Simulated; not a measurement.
# Br4O4Sc4, r2SCAN: a self-consistent calculation at fixed positions

Program: an electronic-structure code (development build), plane waves with its own PAW datasets. The cell is strained, with displaced atoms. It was generated, and needn't be a real material.

## Input

Lengths are in Å, energies in eV and positions fractional. Keys for the starting density, mixing and convergence are left out.

```yaml
crystal:
  lattice:
    - [7.118045, -0.181818, 0.018612]
    - [-0.101248, 3.920644, -0.065553]
    - [3.581826, -0.235135, 8.512753]
  atoms:
    - { symbol: Br, position: [0.047308, 0.248048, 0.170541] }
    - { symbol: Br, position: [0.54204, 0.254536, 0.168558] }
    - { symbol: Br, position: [0.44695, 0.718959, 0.820577] }
    - { symbol: Br, position: [0.953695, 0.770894, 0.840054] }
    - { symbol: O, position: [0.142056, 0.757338, 0.456492] }
    - { symbol: O, position: [0.632766, 0.745789, 0.473879] }
    - { symbol: O, position: [0.362383, 0.265628, 0.540477] }
    - { symbol: O, position: [0.865056, 0.254489, 0.539348] }
    - { symbol: Sc, position: [0.187489, 0.228697, 0.382008] }
    - { symbol: Sc, position: [0.681521, 0.268945, 0.395723] }
    - { symbol: Sc, position: [0.324378, 0.738956, 0.603945] }
    - { symbol: Sc, position: [0.817988, 0.75956, 0.60393] }
kpoints:
  mp_grid: { grid: [3, 5, 2], shift: [0.0, 0.5, 0.5] }
magnetization:
  spin_polarized: false
scf:
  occupations: { method: fermi_dirac }
  lower_state_search: "off"
hamiltonian:
  pseudopotentials: { kind: paw }
  xc: r2scan
basis:
  ecutwfc: 500
```

## Result

- Free energy: -22033.6243 eV per cell, -1836.1354 eV per atom (its zero depends on the PAW datasets)
- Energy extrapolated to zero smearing: -22033.6243 eV per cell
- Valence electrons: 96
- k-points at the start of the run: 15
- Spin: not polarised

Electrons near each atom are the smooth valence density's integral over a sphere (radii in Å: Br 1.40, O 0.95, Sc 1.40). The spheres may overlap, only waves up to 11 Å⁻¹ are summed, and the values aren't ionic charges.

| Atom | Electrons |
|---|---|
| Br 1 | 6.19 |
| Br 2 | 6.19 |
| Br 3 | 6.22 |
| Br 4 | 6.15 |
| O 5 | 5.79 |
| O 6 | 5.84 |
| O 7 | 5.81 |
| O 8 | 5.79 |
| Sc 9 | 9.92 |
| Sc 10 | 9.89 |
| Sc 11 | 10.09 |
| Sc 12 | 9.92 |

Long-wave Fourier components of the smooth valence density, as the integral over the cell of the density times exp(-iG·r), in electrons:

| h k l | d, Å | Re | Im |
|---|---|---|---|
| 0 0 1 | 8.500 | -41.5 | -0.27 |
| 1 0 1 | 6.569 | 0.44 | -1.12 |
| 1 0 0 | 6.551 | -0.78 | -0.72 |
| 1 0 2 | 4.440 | 0.85 | 3.46 |
| 1 0 -1 | 4.423 | 2.31 | 0.52 |
| 0 0 2 | 4.250 | 16.0 | -0.40 |
| 0 1 0 | 3.915 | -0.88 | 0.00 |
| 0 1 -1 | 3.602 | 26.9 | -0.03 |
| 2 0 1 | 3.555 | -2.03 | -0.04 |
| 0 1 1 | 3.512 | -25.3 | -1.14 |
| 1 -1 1 | 3.456 | -2.94 | 0.49 |
| 1 -1 0 | 3.413 | 2.83 | -0.28 |
| 1 1 0 | 3.311 | 2.68 | -0.71 |
| 2 0 2 | 3.285 | 9.67 | -0.48 |

This state isn't known to be the ground state.
